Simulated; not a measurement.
# B15SiAg8, BLYP: a self-consistent calculation at fixed positions

Program: an electronic-structure code (development build), plane waves with its own PAW datasets. The cell is a crystal's, with a point defect. It was generated, and needn't be a real material.

## Input

Lengths are in Å, energies in eV and positions fractional. Keys for the starting density, mixing and convergence are left out.

```yaml
crystal:
  lattice:
    - [6.341424, -0.12858, -0.005364]
    - [-0.11425, 5.373771, 3.32623]
    - [0.108457, -5.374677, 3.327683]
  atoms:
    - { symbol: B, position: [0.505957, 0.409327, 0.081305] }
    - { symbol: B, position: [0.979209, 0.414389, 0.060059] }
    - { symbol: B, position: [0.97717, 0.932392, 0.548603] }
    - { symbol: B, position: [0.728082, 0.177185, 0.324534] }
    - { symbol: B, position: [0.496863, 0.908006, 0.605826] }
    - { symbol: B, position: [0.205277, 0.185325, 0.321719] }
    - { symbol: B, position: [0.264491, 0.691444, 0.881362] }
    - { symbol: B, position: [0.780574, 0.681687, 0.82702] }
    - { symbol: B, position: [0.234721, 0.335463, 0.172562] }
    - { symbol: B, position: [0.752102, 0.32598, 0.193613] }
    - { symbol: B, position: [0.727594, 0.812675, 0.666617] }
    - { symbol: B, position: [0.494179, 0.090093, 0.433483] }
    - { symbol: B, position: [0.237094, 0.830577, 0.675353] }
    - { symbol: B, position: [0.981657, 0.085547, 0.44967] }
    - { symbol: Si, position: [0.984556, 0.578141, 0.896324] }
    - { symbol: B, position: [0.50938, 0.562879, 0.945042] }
    - { symbol: Ag, position: [0.028027, 0.019799, 0.006075] }
    - { symbol: Ag, position: [0.470158, 0.990884, 0.000676] }
    - { symbol: Ag, position: [0.508187, 0.484657, 0.496702] }
    - { symbol: Ag, position: [0.254445, 0.72839, 0.228722] }
    - { symbol: Ag, position: [0.947417, 0.547561, 0.544047] }
    - { symbol: Ag, position: [0.740958, 0.767446, 0.24207] }
    - { symbol: Ag, position: [0.720352, 0.21396, 0.776587] }
    - { symbol: Ag, position: [0.236389, 0.259762, 0.754462] }
kpoints:
  mp_grid: { grid: [3, 3, 3], shift: [0.5, 0.5, 0.0] }
magnetization:
  spin_polarized: false
scf:
  occupations: { method: fermi_dirac }
  lower_state_search: "off"
hamiltonian:
  pseudopotentials: { kind: paw }
  xc: blyp
basis:
  ecutwfc: 420
```

## Result

- Free energy: -63798.5668 eV per cell, -2658.2736 eV per atom (its zero depends on the PAW datasets)
- Energy extrapolated to zero smearing: -63798.4519 eV per cell
- Valence electrons: 201
- k-points at the start of the run: 14
- Spin: not polarised

Electrons near each atom are the smooth valence density's integral over a sphere (radii in Å: B 1.15, Si 1.40, Ag 1.40). The spheres may overlap, only waves up to 11 Å⁻¹ are summed, and the values aren't ionic charges.

| Atom | Electrons |
|---|---|
| B 1 | 3.36 |
| B 2 | 3.33 |
| B 3 | 3.47 |
| B 4 | 3.39 |
| B 5 | 3.24 |
| B 6 | 3.17 |
| B 7 | 3.36 |
| B 8 | 3.89 |
| B 9 | 3.26 |
| B 10 | 3.43 |
| B 11 | 3.49 |
| B 12 | 2.96 |
| B 13 | 2.98 |
| B 14 | 3.52 |
| Si 15 | 5.51 |
| B 16 | 3.26 |
| Ag 17 | 18.58 |
| Ag 18 | 18.51 |
| Ag 19 | 18.44 |
| Ag 20 | 18.50 |
| Ag 21 | 18.86 |
| Ag 22 | 18.47 |
| Ag 23 | 18.58 |
| Ag 24 | 18.44 |

Long-wave Fourier components of the smooth valence density, as its integral over the cell times exp(-iG·r), in electrons:

| h k l | d, Å | Re | Im |
|---|---|---|---|
| 1 0 0 | 6.337 | -2.85 | 1.44 |
| 0 0 1 | 5.657 | 7.58 | 3.69 |
| 0 1 0 | 5.656 | 2.32 | 2.12 |
| 0 1 -1 | 5.371 | 1.37 | -2.48 |
| 1 -1 0 | 4.269 | 2.68 | -6.12 |
| 1 0 1 | 4.263 | -0.73 | -7.41 |
| 1 -1 1 | 4.183 | -2.25 | 3.14 |
| 1 0 -1 | 4.179 | 1.63 | -14.5 |
| 1 1 0 | 4.172 | -1.49 | -0.49 |
| 1 1 -1 | 4.017 | 5.00 | 0.72 |
| 0 1 1 | 3.327 | 78.3 | -3.74 |
| 2 0 0 | 3.169 | -3.28 | -0.75 |
| 0 1 -2 | 3.154 | -10.6 | -4.55 |
| 0 2 -1 | 3.153 | -7.73 | -1.06 |

This state isn't known to be the ground state.
